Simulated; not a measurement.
# MnO3Sr, PBE +U: a self-consistent calculation at fixed positions

Program: an electronic-structure code (development build), plane waves with its own PAW datasets. The cell is a known structure type with other elements put in, at an estimated volume. It was generated, and needn't be a real material.

## Input

Lengths are in Å, energies in eV and positions fractional. Keys for the starting density, mixing and convergence are left out.

```yaml
crystal:
  lattice:
    - [3.87501346, 0.0, 0.0]
    - [0.0, 3.87501346, 0.0]
    - [0.0, 0.0, 3.87501346]
  atoms:
    - { symbol: Mn, position: [0.0, 0.0, 0.0], spin: 3.0 }
    - { symbol: O, position: [0.5, 0.0, 0.0] }
    - { symbol: O, position: [0.0, 0.5, 0.0] }
    - { symbol: O, position: [0.0, 0.0, 0.5] }
    - { symbol: Sr, position: [0.5, 0.5, 0.5] }
kpoints:
  mp_grid: { grid: [5, 5, 5], shift: [0.5, 0.5, 0.5] }
magnetization:
  spin_polarized: true
scf:
  occupations: { method: fermi_dirac }
hamiltonian:
  pseudopotentials: { kind: paw }
  xc: pbe
  hubbard:
    projectors: all-electron-ortho-atomic
    sites: [{ species: Mn, l: d, u_eff: 2.81 }]
basis:
  ecutwfc: 420
```

## Result

- Free energy: -9147.1783 eV per cell, -1829.4357 eV per atom (its zero depends on the PAW datasets)
- Energy extrapolated to zero smearing: -9147.1602 eV per cell
- Valence electrons: 43
- k-points at the start of the run: 10
- Spin: collinear
- Total spin moment of the cell: about 3.1 μB

Electrons near each atom are the smooth valence density's integral over a sphere (radii in Å: Mn 1.40, O 0.95, Sr 1.40). The spheres may overlap, only waves up to 11 Å⁻¹ are summed, and the values aren't ionic charges. The spin moments are the program's own, from other spheres that don't overlap.

| Atom | Electrons | Spin moment, μB |
|---|---|---|
| Mn 1 | 15.40 | 2.74 |
| O 2 | 5.68 | -0.02 |
| O 3 | 5.68 | -0.02 |
| O 4 | 5.68 | -0.02 |
| Sr 5 | 8.07 | 0.01 |

Eigenvalues of the Hubbard occupation matrices (spin up; spin down):

- Mn 1 3d: 0.54 0.54 0.99 0.99 0.99; 0.15 0.15 0.15 0.28 0.28

Long-wave Fourier components of the smooth valence density, as its integral over the cell times exp(-iG·r), in electrons:

| h k l | d, Å | Re | Im |
|---|---|---|---|
| 0 0 1 | 3.875 | 10.6 | 0.00 |
| 0 1 0 | 3.875 | 10.6 | 0.00 |
| 1 0 0 | 3.875 | 10.6 | 0.00 |
| 0 1 1 | 2.740 | 9.48 | 0.00 |
| 0 1 -1 | 2.740 | 9.48 | 0.00 |
| 1 0 1 | 2.740 | 9.48 | 0.00 |
| 1 0 -1 | 2.740 | 9.48 | 0.00 |
| 1 1 0 | 2.740 | 9.48 | 0.00 |
| 1 -1 0 | 2.740 | 9.48 | 0.00 |
| 1 1 1 | 2.237 | -5.16 | 0.00 |
| 1 1 -1 | 2.237 | -5.16 | 0.00 |
| 1 -1 1 | 2.237 | -5.16 | 0.00 |
| 1 -1 -1 | 2.237 | -5.16 | 0.00 |
| 0 0 2 | 1.938 | 17.9 | 0.00 |

This state isn't known to be the ground state.
